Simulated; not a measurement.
# LuAl, PBE: a self-consistent calculation at fixed positions

Program: an electronic-structure code (development build), plane waves with its own PAW datasets. The cell is a known structure type with other elements put in, at an estimated volume. It was generated, and needn't be a real material.

## Input

Lengths are in Å, energies in eV and positions fractional. Keys for the starting density, mixing and convergence are left out.

```yaml
crystal:
  lattice:
    - [3.696567, 0.0, 0.0]
    - [0.0, 3.696567, 0.0]
    - [0.0, 0.0, 3.696567]
  atoms:
    - { symbol: Lu, position: [0.0, 0.0, 0.0] }
    - { symbol: Al, position: [0.5, 0.5, 0.5] }
kpoints:
  mp_grid: { grid: [5, 5, 5], shift: [0.0, 0.0, 0.0] }
magnetization:
  spin_polarized: false
scf:
  occupations: { method: gaussian, width: 0.0618 }
  lower_state_search: "off"
hamiltonian:
  pseudopotentials: { kind: paw }
  xc: pbe
basis:
  ecutwfc: 420
```

## Result

- Free energy: -15270.4243 eV per cell, -7635.2122 eV per atom (its zero depends on the PAW datasets)
- Energy extrapolated to zero smearing: -15270.4225 eV per cell
- Valence electrons: 28
- k-points at the start of the run: 10
- Spin: not polarised

Electrons near each atom are the smooth valence density's integral over a sphere (radii in Å: Lu 1.40, Al 1.40). The spheres may overlap, only waves up to 11 Å⁻¹ are summed, and the values aren't ionic charges.

| Atom | Electrons |
|---|---|
| Lu 1 | 22.77 |
| Al 2 | 1.89 |

Long-wave Fourier components of the smooth valence density, as the integral over the cell of the density times exp(-iG·r), in electrons:

| h k l | d, Å | Re | Im |
|---|---|---|---|
| 0 0 1 | 3.697 | 18.0 | 0.00 |
| 0 1 0 | 3.697 | 18.0 | 0.00 |
| 1 0 0 | 3.697 | 18.0 | 0.00 |
| 0 1 1 | 2.614 | 15.9 | 0.00 |
| 0 1 -1 | 2.614 | 15.9 | 0.00 |
| 1 0 1 | 2.614 | 15.9 | 0.00 |
| 1 0 -1 | 2.614 | 15.9 | 0.00 |
| 1 1 0 | 2.614 | 15.9 | 0.00 |
| 1 -1 0 | 2.614 | 15.9 | 0.00 |
| 1 1 1 | 2.134 | 13.6 | 0.00 |
| 1 1 -1 | 2.134 | 13.6 | 0.00 |
| 1 -1 1 | 2.134 | 13.6 | 0.00 |
| 1 -1 -1 | 2.134 | 13.6 | 0.00 |
| 0 0 2 | 1.848 | 11.4 | 0.00 |

This state isn't known to be the ground state.
